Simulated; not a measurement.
# Sn2Zr2F12, PBE: a self-consistent calculation at fixed positions

Program: an electronic-structure code (development build), plane waves with its own PAW datasets. The cell matches entry 1567866 of the Crystallography Open Database, at 0.972 times its volume per atom.

## Input

Lengths are in Å, energies in eV and positions fractional. Keys for the starting density, mixing and convergence are left out.

```yaml
crystal:
  lattice:
    - [6.549678, 0.0, 0.0]
    - [0.0, 5.200892, 0.0]
    - [-2.843873, 0.0, 6.316404]
  atoms:
    - { symbol: Sn, position: [0.75, 0.031, 0.25] }
    - { symbol: Sn, position: [0.25, 0.969, 0.75] }
    - { symbol: Zr, position: [0.75, 0.48265, 0.75] }
    - { symbol: Zr, position: [0.25, 0.51735, 0.25] }
    - { symbol: F, position: [0.6795, 0.205, 0.9173] }
    - { symbol: F, position: [0.8205, 0.205, 0.5827] }
    - { symbol: F, position: [0.3205, 0.795, 0.0827] }
    - { symbol: F, position: [0.1795, 0.795, 0.4173] }
    - { symbol: F, position: [0.9184, 0.6849, 0.0332] }
    - { symbol: F, position: [0.5816, 0.6849, 0.4668] }
    - { symbol: F, position: [0.0816, 0.3151, 0.9668] }
    - { symbol: F, position: [0.4184, 0.3151, 0.5332] }
    - { symbol: F, position: [0.5101, 0.6842, 0.8082] }
    - { symbol: F, position: [0.9899, 0.6842, 0.6918] }
    - { symbol: F, position: [0.4899, 0.3158, 0.1918] }
    - { symbol: F, position: [0.0101, 0.3158, 0.3082] }
kpoints:
  mp_grid: { grid: [3, 4, 3], shift: [0.0, 0.5, 0.0] }
magnetization:
  spin_polarized: false
scf:
  occupations: { method: fermi_dirac }
  lower_state_search: "off"
hamiltonian:
  pseudopotentials: { kind: paw }
  xc: pbe
basis:
  ecutwfc: 420
```

## Result

- Free energy: -30133.6681 eV per cell, -1883.3543 eV per atom (its zero depends on the PAW datasets)
- Energy extrapolated to zero smearing: -30133.6681 eV per cell
- Valence electrons: 136
- k-points at the start of the run: 10
- Spin: not polarised

Electrons near each atom are the smooth valence density's integral over a sphere (radii in Å: Sn 1.40, Zr 1.40, F 0.96). The spheres may overlap, only waves up to 11 Å⁻¹ are summed, and the values aren't ionic charges.

| Atom | Electrons |
|---|---|
| Sn 1 | 12.01 |
| Sn 2 | 12.01 |
| Zr 3 | 10.35 |
| Zr 4 | 10.35 |
| F 5 | 6.75 |
| F 6 | 6.75 |
| F 7 | 6.75 |
| F 8 | 6.75 |
| F 9 | 6.75 |
| F 10 | 6.75 |
| F 11 | 6.75 |
| F 12 | 6.75 |
| F 13 | 6.76 |
| F 14 | 6.76 |
| F 15 | 6.76 |
| F 16 | 6.76 |

Long-wave Fourier components of the smooth valence density, as its integral over the cell times exp(-iG·r), in electrons:

| h k l | d, Å | Re | Im |
|---|---|---|---|
| 1 0 -1 | 5.649 | 9.45 | 0.00 |
| 0 1 0 | 5.201 | -9.35 | 0.00 |
| 0 1 1 | 4.015 | -6.59 | 0.00 |
| 0 1 -1 | 4.015 | 6.59 | 0.00 |
| 1 1 0 | 3.922 | 13.9 | 0.00 |
| 1 -1 0 | 3.922 | -13.9 | 0.00 |
| 1 1 -1 | 3.826 | -36.9 | 0.00 |
| 1 -1 -1 | 3.826 | -36.9 | 0.00 |
| 1 0 1 | 3.655 | -1.98 | 0.00 |
| 0 0 2 | 3.158 | -13.7 | 0.00 |
| 1 1 1 | 2.990 | 17.7 | 0.00 |
| 1 -1 1 | 2.990 | 17.7 | 0.00 |
| 2 0 0 | 2.986 | -8.36 | 0.00 |
| 1 1 -2 | 2.866 | -14.9 | 0.00 |

This state isn't known to be the ground state.
